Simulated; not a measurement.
# NiF6Pt, r2SCAN +U: a self-consistent calculation at fixed positions

Program: an electronic-structure code (development build), plane waves with its own PAW datasets. The cell matches entry 1536617 of the Crystallography Open Database, at 0.990 times its volume per atom.

## Input

Lengths are in Å, energies in eV and positions fractional. Keys for the starting density, mixing and convergence are left out.

```yaml
crystal:
  lattice:
    - [4.913178, 0.0, 0.0]
    - [-2.456589, 1.418314, 4.544441]
    - [2.456589, -4.254942, 0.0]
  atoms:
    - { symbol: Ni, position: [0.5, 0.5, 0.5], spin: 2.0 }
    - { symbol: F, position: [0.242, 0.751, 0.882] }
    - { symbol: F, position: [0.882, 0.751, 0.627] }
    - { symbol: F, position: [0.627, 0.751, 0.242] }
    - { symbol: F, position: [0.758, 0.249, 0.118] }
    - { symbol: F, position: [0.118, 0.249, 0.373] }
    - { symbol: F, position: [0.373, 0.249, 0.758] }
    - { symbol: Pt, position: [0.0, 0.0, 0.0] }
kpoints:
  mp_grid: { grid: [5, 4, 5], shift: [0.5, 0.5, 0.5] }
magnetization:
  spin_polarized: true
scf:
  occupations: { method: methfessel_paxton, width: 0.0158 }
hamiltonian:
  pseudopotentials: { kind: paw }
  xc: r2scan
  hubbard:
    sites: [{ species: Ni, l: d, u_eff: 2.76 }]
    projectors: all-electron-ortho-atomic
basis:
  ecutwfc: 500
```

## Result

- Free energy: -23237.1986 eV per cell, -2904.6498 eV per atom (its zero depends on the PAW datasets)
- Energy extrapolated to zero smearing: -23237.1986 eV per cell
- Valence electrons: 78
- k-points at the start of the run: 50
- Spin: collinear
- Total spin moment of the cell: about 2.0 μB

Electrons near each atom are the smooth valence density's integral over a sphere (radii in Å: Ni 1.38, F 0.96, Pt 1.40). The spheres may overlap, only waves up to 11 Å⁻¹ are summed, and the values aren't ionic charges. The spin moments are the program's own, from other spheres that don't overlap.

| Atom | Electrons | Spin moment, μB |
|---|---|---|
| Ni 1 | 17.85 | 1.73 |
| F 2 | 6.80 | 0.03 |
| F 3 | 6.80 | 0.03 |
| F 4 | 6.80 | 0.03 |
| F 5 | 6.80 | 0.03 |
| F 6 | 6.80 | 0.03 |
| F 7 | 6.80 | 0.03 |
| Pt 8 | 17.98 | 0.03 |

Eigenvalues of the Hubbard occupation matrices (spin up; spin down):

- Ni 1 3d: 0.99 0.99 1.00 1.00 1.00; 0.10 0.10 0.99 0.99 1.00

Long-wave Fourier components of the smooth valence density, as its integral over the cell times exp(-iG·r), in electrons:

| h k l | d, Å | Re | Im |
|---|---|---|---|
| 0 1 0 | 4.544 | -1.35 | 0.00 |
| 0 0 1 | 4.062 | -0.79 | 0.00 |
| 1 0 0 | 4.062 | -0.79 | 0.00 |
| 1 -1 1 | 4.062 | -0.79 | 0.00 |
| 1 0 1 | 3.610 | 31.1 | 0.00 |
| 0 1 -1 | 3.610 | 31.1 | 0.00 |
| 1 -1 0 | 3.610 | 31.1 | 0.00 |
| 0 1 1 | 2.660 | 18.0 | 0.00 |
| 1 1 0 | 2.660 | 18.0 | 0.00 |
| 1 -2 1 | 2.660 | 18.0 | 0.00 |
| 1 0 -1 | 2.457 | 7.09 | 0.00 |
| 1 -1 2 | 2.457 | 7.09 | 0.00 |
| 2 -1 1 | 2.457 | 7.09 | 0.00 |
| 0 2 -1 | 2.296 | -4.42 | 0.00 |

This state isn't known to be the ground state.
